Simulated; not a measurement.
# Nb2NiMoO6, r2SCAN: a self-consistent calculation at fixed positions

Program: an electronic-structure code (development build), plane waves with its own PAW datasets. The cell is a known structure type with other elements put in, at an estimated volume. It was generated, and needn't be a real material.

## Input

Lengths are in Å, energies in eV and positions fractional. Keys for the starting density, mixing and convergence are left out.

```yaml
crystal:
  lattice:
    - [0.0, 3.604924, 3.604924]
    - [3.604924, 0.0, 3.604924]
    - [3.604924, 3.604924, 0.0]
  atoms:
    - { symbol: Nb, position: [0.25, 0.25, 0.25] }
    - { symbol: Nb, position: [0.75, 0.75, 0.75] }
    - { symbol: Ni, position: [0.0, 0.0, 0.0] }
    - { symbol: Mo, position: [0.5, 0.5, 0.5] }
    - { symbol: O, position: [0.7395, 0.2605, 0.2605] }
    - { symbol: O, position: [0.2605, 0.7395, 0.2605] }
    - { symbol: O, position: [0.2605, 0.7395, 0.7395] }
    - { symbol: O, position: [0.7395, 0.2605, 0.7395] }
    - { symbol: O, position: [0.2605, 0.2605, 0.7395] }
    - { symbol: O, position: [0.7395, 0.7395, 0.2605] }
kpoints:
  mp_grid: { grid: [4, 4, 4], shift: [0.0, 0.0, 0.0] }
magnetization:
  spin_polarized: false
scf:
  occupations: { method: fermi_dirac, width: 0.069 }
  lower_state_search: "off"
hamiltonian:
  pseudopotentials: { kind: paw }
  xc: r2scan
basis:
  ecutwfc: 500
```

## Result

- Free energy: -23340.1744 eV per cell, -2334.0174 eV per atom (its zero depends on the PAW datasets)
- Energy extrapolated to zero smearing: -23340.0883 eV per cell
- Valence electrons: 94
- k-points at the start of the run: 8
- Spin: not polarised

Electrons near each atom are the smooth valence density's integral over a sphere (radii in Å: Nb 1.40, Ni 1.38, Mo 1.40, O 0.95). The spheres may overlap, only waves up to 11 Å⁻¹ are summed, and the values aren't ionic charges.

| Atom | Electrons |
|---|---|
| Nb 1 | 11.06 |
| Nb 2 | 11.06 |
| Ni 3 | 19.27 |
| Mo 4 | 16.87 |
| O 5 | 5.98 |
| O 6 | 5.98 |
| O 7 | 5.98 |
| O 8 | 5.98 |
| O 9 | 5.98 |
| O 10 | 5.98 |

Long-wave Fourier components of the smooth valence density, as its integral over the cell times exp(-iG·r), in electrons:

| h k l | d, Å | Re | Im |
|---|---|---|---|
| 0 1 0 | 4.163 | 3.36 | 0.00 |
| 1 0 0 | 4.163 | 3.36 | 0.00 |
| 0 0 1 | 4.163 | 3.36 | 0.00 |
| 1 1 1 | 4.163 | 3.36 | 0.00 |
| 0 1 1 | 3.605 | 17.5 | 0.00 |
| 1 0 1 | 3.605 | 17.5 | 0.00 |
| 1 1 0 | 3.605 | 17.5 | 0.00 |
| 0 1 -1 | 2.549 | 22.1 | 0.00 |
| 1 0 -1 | 2.549 | 22.1 | 0.00 |
| 1 -1 0 | 2.549 | 22.1 | 0.00 |
| 1 2 1 | 2.549 | 22.1 | 0.00 |
| 2 1 1 | 2.549 | 22.1 | 0.00 |
| 1 1 2 | 2.549 | 22.1 | 0.00 |
| 0 1 2 | 2.174 | 6.62 | 0.00 |

This state isn't known to be the ground state.
